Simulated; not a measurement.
# CuRbSe2, a composed functional: a self-consistent calculation at fixed positions

Program: an electronic-structure code (development build), plane waves with its own PAW datasets. The cell is a known structure type with other elements put in, then strained and with its atoms displaced. It was generated, and needn't be a real material.

## Input

Lengths are in Å, energies in eV and positions fractional. Keys for the starting density, mixing and convergence are left out.

```yaml
crystal:
  lattice:
    - [2.00833, 3.627235, 0.066352]
    - [-1.992939, 3.618349, 0.079722]
    - [-0.030827, -2.253104, 7.990384]
  atoms:
    - { symbol: Cu, position: [0.136017, 0.197408, 0.47001], spin: 1.0 }
    - { symbol: Rb, position: [0.070552, 0.982573, 0.994424] }
    - { symbol: Se, position: [0.318072, 0.262007, 0.822441] }
    - { symbol: Se, position: [0.800663, 0.674261, 0.187176] }
kpoints:
  mp_grid: { grid: [3, 3, 1], shift: [0, 0, 0] }
magnetization:
  spin_polarized: true
scf:
  occupations: { method: fermi_dirac }
hamiltonian:
  pseudopotentials: { kind: paw }
  xc:
    exchange: hjs_pbesol
    correlation: pbesol
    exx: { coeff: 0.227, omega: 0.281 }
basis:
  ecutwfc: 420
```

## Result

The hybrid ran on the mesh above. Its free energy and density were then corrected to a 5×5×3 mesh, by adding the change that a PBEsol run showed between the two meshes.

- Free energy: -20698.9659 eV per cell, -5174.7415 eV per atom (its zero depends on the PAW datasets)
- Valence electrons: 60
- k-points at the start of the run: 5
- Spin: collinear
- Total spin moment of the cell: about 1.7 μB

Electrons near each atom are the smooth valence density's integral over a sphere (radii in Å: Cu 1.40, Rb 1.40, Se 1.40). The spheres may overlap, only waves up to 11 Å⁻¹ are summed, and the values aren't ionic charges. The spin moments are the program's own, from other spheres that don't overlap.

| Atom | Electrons | Spin moment, μB |
|---|---|---|
| Cu 1 | 17.84 | 0.05 |
| Rb 2 | 7.78 | 0.10 |
| Se 3 | 14.87 | 0.58 |
| Se 4 | 14.81 | 0.52 |

Long-wave Fourier components of the smooth valence density, as its integral over the cell times exp(-iG·r), in electrons:

| h k l | d, Å | Re | Im |
|---|---|---|---|
| 0 0 1 | 8.034 | 2.48 | -3.51 |
| 0 0 2 | 4.017 | 3.81 | 7.30 |
| 1 1 -1 | 3.559 | 12.7 | 10.4 |
| 1 1 0 | 3.507 | -25.2 | -11.1 |
| 1 0 0 | 3.479 | 13.4 | -13.3 |
| 0 1 0 | 3.472 | 3.52 | -15.4 |
| 1 0 -1 | 3.357 | -23.9 | 18.3 |
| 0 1 -1 | 3.334 | -19.7 | 10.2 |
| 0 1 1 | 3.057 | 13.5 | 16.3 |
| 1 0 1 | 3.050 | 10.2 | -0.23 |
| 1 1 -2 | 3.050 | 11.3 | -12.9 |
| 1 1 1 | 2.953 | -5.72 | 15.4 |
| 1 0 -2 | 2.819 | -6.07 | -10.7 |
| 0 1 -2 | 2.796 | -7.74 | -16.9 |

This state isn't known to be the ground state.
